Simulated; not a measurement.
# Cs2Sb2O4, a composed functional: a self-consistent calculation at fixed positions

Program: an electronic-structure code (development build), plane waves with its own PAW datasets. The cell is a known structure type with other elements put in, at an estimated volume, with no exact symmetry. It was generated, and needn't be a real material.

## Input

Lengths are in Å, energies in eV and positions fractional. Keys for the starting density, mixing and convergence are left out.

```yaml
crystal:
  lattice:
    - [3.91373066, 4.7626464, 0.0254963]
    - [3.92079425, -4.76850334, 0.03442718]
    - [2.81432983, 0.0021961, -4.60317297]
  atoms:
    - { symbol: Cs, position: [0.659599, 0.376547, 0.7464] }
    - { symbol: Cs, position: [0.359031, 0.661748, 0.229816] }
    - { symbol: Sb, position: [0.075396, 0.918748, 0.742245] }
    - { symbol: Sb, position: [0.934918, 0.091988, 0.247879] }
    - { symbol: O, position: [0.78479, 0.868523, 0.723804] }
    - { symbol: O, position: [0.129592, 0.219629, 0.813392] }
    - { symbol: O, position: [0.211681, 0.139479, 0.268883] }
    - { symbol: O, position: [0.861769, 0.775383, 0.242385] }
kpoints:
  mp_grid: { grid: [4, 4, 4], shift: [0.0, 0.0, 0.0] }
magnetization:
  spin_polarized: false
scf:
  occupations: { method: fermi_dirac }
  lower_state_search: "off"
hamiltonian:
  pseudopotentials: { kind: paw }
  xc: { exchange: r2scan, correlation: pbe }
basis:
  ecutwfc: 500
```

## Result

- Free energy: -26644.1556 eV per cell, -3330.5195 eV per atom (its zero depends on the PAW datasets)
- Energy extrapolated to zero smearing: -26644.1556 eV per cell
- Valence electrons: 72
- k-points at the start of the run: 36
- Spin: not polarised

Electrons near each atom are the smooth valence density's integral over a sphere (radii in Å: Cs 1.40, Sb 1.40, O 0.95). The spheres may overlap, only waves up to 11 Å⁻¹ are summed, and the values aren't ionic charges.

| Atom | Electrons |
|---|---|
| Cs 1 | 6.74 |
| Cs 2 | 6.73 |
| Sb 3 | 13.62 |
| Sb 4 | 14.14 |
| O 5 | 5.87 |
| O 6 | 5.78 |
| O 7 | 5.94 |
| O 8 | 5.76 |

Long-wave Fourier components of the smooth valence density, as the integral over the cell of the density times exp(-iG·r), in electrons:

| h k l | d, Å | Re | Im |
|---|---|---|---|
| 0 1 0 | 5.495 | 22.6 | 0.05 |
| 1 0 0 | 5.484 | 24.9 | 0.03 |
| 1 -1 0 | 4.766 | 28.6 | 0.28 |
| 1 0 1 | 4.625 | -0.98 | -1.99 |
| 0 0 1 | 4.625 | 0.98 | -0.49 |
| 0 1 1 | 4.623 | -2.53 | -2.08 |
| 1 1 1 | 3.804 | -2.59 | -0.93 |
| 1 1 0 | 3.358 | 14.6 | -2.70 |
| 1 -1 1 | 3.322 | 13.7 | 1.57 |
| 1 -1 -1 | 3.316 | -13.1 | 1.83 |
| 0 1 -1 | 2.975 | 2.03 | -1.51 |
| 0 2 1 | 2.974 | -29.1 | 1.64 |
| 2 0 1 | 2.971 | 24.6 | -1.83 |
| 1 0 -1 | 2.971 | -0.21 | -1.23 |

This state isn't known to be the ground state.
